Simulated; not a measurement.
# Be2Na4O4, a composed functional: a self-consistent calculation at fixed positions

Program: an electronic-structure code (development build), plane waves with its own PAW datasets. The cell is a known structure type with other elements put in, at an estimated volume. It was generated, and needn't be a real material.

## Input

Lengths are in Å, energies in eV and positions fractional. Keys for the starting density, mixing and convergence are left out.

```yaml
crystal:
  lattice:
    - [2.78897, 0.0, 0.0]
    - [1.394485, -5.014213, 0.0]
    - [0.0, 0.0, -8.188892]
  atoms:
    - { symbol: Be, position: [0.1219, 0.7562, 0.0] }
    - { symbol: Be, position: [0.8781, 0.2438, 0.5] }
    - { symbol: Na, position: [0.3944, 0.2112, 0.1526] }
    - { symbol: Na, position: [0.6056, 0.7888, 0.6526] }
    - { symbol: Na, position: [0.1479, 0.7042, 0.3306] }
    - { symbol: Na, position: [0.8521, 0.2958, 0.8306] }
    - { symbol: O, position: [0.4799, 0.0402, 0.4099] }
    - { symbol: O, position: [0.5201, 0.9598, 0.9099] }
    - { symbol: O, position: [0.2795, 0.441, 0.5922] }
    - { symbol: O, position: [0.7205, 0.559, 0.0922] }
kpoints:
  mp_grid: { grid: [5, 2, 1], shift: [0, 0, 0] }
magnetization:
  spin_polarized: false
scf:
  occupations: { method: gaussian, width: 0.1346 }
hamiltonian:
  pseudopotentials: { kind: paw }
  xc:
    exchange: pbe
    correlation: pbe
    exx: { coeff: 0.118, omega: 0.119 }
basis:
  ecutwfc: 420
```

## Result

The hybrid ran on the mesh above. Its free energy and density were then corrected to a 7×4×3 mesh, by adding the change that a PBE run showed between the two meshes.

- Free energy: -8405.6451 eV per cell, -840.5645 eV per atom (its zero depends on the PAW datasets)
- Valence electrons: 64
- k-points at the start of the run: 6
- Spin: not polarised

Electrons near each atom are the smooth valence density's integral over a sphere (radii in Å: Be 1.31, Na 1.40, O 0.95). The spheres may overlap, only waves up to 11 Å⁻¹ are summed, and the values aren't ionic charges.

| Atom | Electrons |
|---|---|
| Be 1 | 2.33 |
| Be 2 | 2.33 |
| Na 3 | 8.55 |
| Na 4 | 8.55 |
| Na 5 | 8.49 |
| Na 6 | 8.49 |
| O 7 | 5.67 |
| O 8 | 5.67 |
| O 9 | 5.66 |
| O 10 | 5.66 |

Long-wave Fourier components of the smooth valence density, as its integral over the cell times exp(-iG·r), in electrons:

| h k l | d, Å | Re | Im |
|---|---|---|---|
| 0 1 0 | 5.014 | -0.15 | 0.00 |
| 0 1 1 | 4.276 | 1.39 | -7.99 |
| 0 1 -1 | 4.276 | -1.39 | -7.99 |
| 0 0 2 | 4.094 | -2.28 | -1.47 |
| 0 1 2 | 3.171 | 1.35 | 10.4 |
| 0 1 -2 | 3.171 | 1.35 | -10.4 |
| 1 0 0 | 2.687 | -12.1 | 0.00 |
| 1 1 0 | 2.687 | -12.1 | 0.00 |
| 1 0 1 | 2.553 | -11.2 | 7.64 |
| 1 0 -1 | 2.553 | 11.2 | 7.64 |
| 1 1 1 | 2.553 | 11.2 | -7.64 |
| 1 1 -1 | 2.553 | -11.2 | -7.64 |
| 0 2 0 | 2.507 | -8.95 | 0.00 |
| 0 1 3 | 2.397 | -2.83 | 22.4 |

This state isn't known to be the ground state.
